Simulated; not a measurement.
# La2Ni2O3Se2, PBEsol: a self-consistent calculation at fixed positions

Program: an electronic-structure code (development build), plane waves with its own PAW datasets. The cell is a known structure type with other elements put in, at an estimated volume. It was generated, and needn't be a real material.

## Input

Lengths are in Å, energies in eV and positions fractional. Keys for the starting density, mixing and convergence are left out.

```yaml
crystal:
  lattice:
    - [0.0, 4.006893, 0.0]
    - [4.006893, 0.0, 0.0]
    - [2.003447, 2.003447, -9.070426]
  atoms:
    - { symbol: La, position: [0.68311, 0.68311, 0.63378] }
    - { symbol: La, position: [0.31689, 0.31689, 0.36622] }
    - { symbol: Ni, position: [0.0, 0.5, 0.0], spin: 2.0 }
    - { symbol: Ni, position: [0.5, 0.0, 0.0], spin: 2.0 }
    - { symbol: O, position: [0.25, 0.75, 0.5] }
    - { symbol: O, position: [0.75, 0.25, 0.5] }
    - { symbol: O, position: [0.5, 0.5, 0.0] }
    - { symbol: Se, position: [0.09517, 0.09517, 0.80966] }
    - { symbol: Se, position: [0.90483, 0.90483, 0.19034] }
kpoints:
  mp_grid: { grid: [5, 5, 2], shift: [0.5, 0.5, 0.5] }
magnetization:
  spin_polarized: true
  magnetic_field: -17.01
scf:
  occupations: { method: cold, width: 0.0113 }
hamiltonian:
  pseudopotentials: { kind: paw }
  xc: pbesol
basis:
  ecutwfc: 420
```

## Result

- Free energy: -36472.6179 eV per cell, -4052.5131 eV per atom (its zero depends on the PAW datasets)
- Energy extrapolated to zero smearing: -36472.6179 eV per cell
- Valence electrons: 108
- k-points at the start of the run: 15
- Spin: collinear
- Total spin moment of the cell: about -1.0 μB

Electrons near each atom are the smooth valence density's integral over a sphere (radii in Å: La 1.40, Ni 1.38, O 0.95, Se 1.40). The spheres may overlap, only waves up to 11 Å⁻¹ are summed, and the values aren't ionic charges. The spin moments are the program's own, from other spheres that don't overlap.

| Atom | Electrons | Spin moment, μB |
|---|---|---|
| La 1 | 8.33 | -0.01 |
| La 2 | 8.33 | -0.01 |
| Ni 3 | 17.58 | -0.31 |
| Ni 4 | 17.58 | -0.31 |
| O 5 | 5.72 | -0.01 |
| O 6 | 5.72 | -0.01 |
| O 7 | 5.61 | 0.00 |
| Se 8 | 15.08 | -0.09 |
| Se 9 | 15.08 | -0.09 |

Long-wave Fourier components of the smooth valence density, as its integral over the cell times exp(-iG·r), in electrons:

| h k l | d, Å | Re | Im |
|---|---|---|---|
| 0 0 1 | 9.070 | 27.1 | 0.00 |
| 0 0 2 | 4.535 | 26.4 | 0.00 |
| 0 1 0 | 3.913 | 11.0 | 0.00 |
| 0 1 1 | 3.913 | 11.0 | 0.00 |
| 1 0 0 | 3.913 | 11.0 | 0.00 |
| 1 0 1 | 3.913 | 11.0 | 0.00 |
| 0 1 2 | 3.340 | -0.77 | 0.00 |
| 0 1 -1 | 3.340 | -0.77 | 0.00 |
| 1 0 2 | 3.340 | -0.77 | 0.00 |
| 1 0 -1 | 3.340 | -0.77 | 0.00 |
| 0 0 3 | 3.023 | 9.32 | 0.00 |
| 1 1 1 | 2.833 | -2.63 | 0.00 |
| 1 -1 0 | 2.833 | -2.63 | 0.00 |
| 1 1 2 | 2.704 | -10.2 | 0.00 |

This state isn't known to be the ground state.
